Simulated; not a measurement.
# Ba2Y2Ag2Te6, PBEsol: a self-consistent calculation at fixed positions

Program: an electronic-structure code (development build), plane waves with its own PAW datasets. The cell matches entry 1509226 of the Crystallography Open Database, at 1.015 times its volume per atom.

## Input

Lengths are in Å, energies in eV and positions fractional. Keys for the starting density, mixing and convergence are left out.

```yaml
crystal:
  lattice:
    - [4.499921, 0.0, 0.0]
    - [2.249961, -7.46553, 0.0]
    - [0.0, 0.0, -11.393275]
  atoms:
    - { symbol: Ba, position: [0.75483, 0.49034, 0.75] }
    - { symbol: Ba, position: [0.24517, 0.50966, 0.25] }
    - { symbol: "Y", position: [0.0, 0.0, 0.0] }
    - { symbol: "Y", position: [0.0, 0.0, 0.5] }
    - { symbol: Ag, position: [0.46833, 0.06334, 0.75] }
    - { symbol: Ag, position: [0.53167, 0.93666, 0.25] }
    - { symbol: Te, position: [0.36053, 0.27894, 0.94967] }
    - { symbol: Te, position: [0.63947, 0.72106, 0.44967] }
    - { symbol: Te, position: [0.63947, 0.72106, 0.05033] }
    - { symbol: Te, position: [0.36053, 0.27894, 0.55033] }
    - { symbol: Te, position: [0.07954, 0.84092, 0.75] }
    - { symbol: Te, position: [0.92046, 0.15908, 0.25] }
kpoints:
  mp_grid: { grid: [4, 3, 2], shift: [0.5, 0.5, 0.0] }
magnetization:
  spin_polarized: false
scf:
  occupations: { method: fermi_dirac }
  lower_state_search: "off"
hamiltonian:
  pseudopotentials: { kind: paw }
  xc: pbesol
basis:
  ecutwfc: 420
```

## Result

- Free energy: -75784.2488 eV per cell, -6315.3541 eV per atom (its zero depends on the PAW datasets)
- Energy extrapolated to zero smearing: -75784.2483 eV per cell
- Valence electrons: 176
- k-points at the start of the run: 12
- Spin: not polarised

Electrons near each atom are the smooth valence density's integral over a sphere (radii in Å: Ba 1.40, Y 1.40, Ag 1.40, Te 1.40). The spheres may overlap, only waves up to 11 Å⁻¹ are summed, and the values aren't ionic charges.

| Atom | Electrons |
|---|---|
| Ba 1 | 7.33 |
| Ba 2 | 7.33 |
| Y 3 | 8.76 |
| Y 4 | 8.76 |
| Ag 5 | 18.09 |
| Ag 6 | 18.09 |
| Te 7 | 14.18 |
| Te 8 | 14.18 |
| Te 9 | 14.18 |
| Te 10 | 14.18 |
| Te 11 | 14.23 |
| Te 12 | 14.23 |

Long-wave Fourier components of the smooth valence density, as its integral over the cell times exp(-iG·r), in electrons:

| h k l | d, Å | Re | Im |
|---|---|---|---|
| 0 1 0 | 7.465 | 40.4 | 0.00 |
| 0 1 1 | 6.244 | 7.77 | 0.00 |
| 0 1 -1 | 6.244 | -7.77 | 0.00 |
| 0 0 2 | 5.697 | -13.8 | 0.00 |
| 0 1 2 | 4.529 | -23.0 | 0.00 |
| 0 1 -2 | 4.529 | -23.0 | 0.00 |
| 1 0 0 | 4.309 | -25.2 | 0.00 |
| 1 1 0 | 4.309 | -25.2 | 0.00 |
| 1 0 1 | 4.030 | 18.0 | 0.00 |
| 1 0 -1 | 4.030 | -18.0 | 0.00 |
| 1 1 1 | 4.030 | -18.0 | 0.00 |
| 1 1 -1 | 4.030 | 18.0 | 0.00 |
| 0 2 0 | 3.733 | -8.53 | 0.00 |
| 0 2 1 | 3.547 | -5.42 | 0.00 |

This state isn't known to be the ground state.
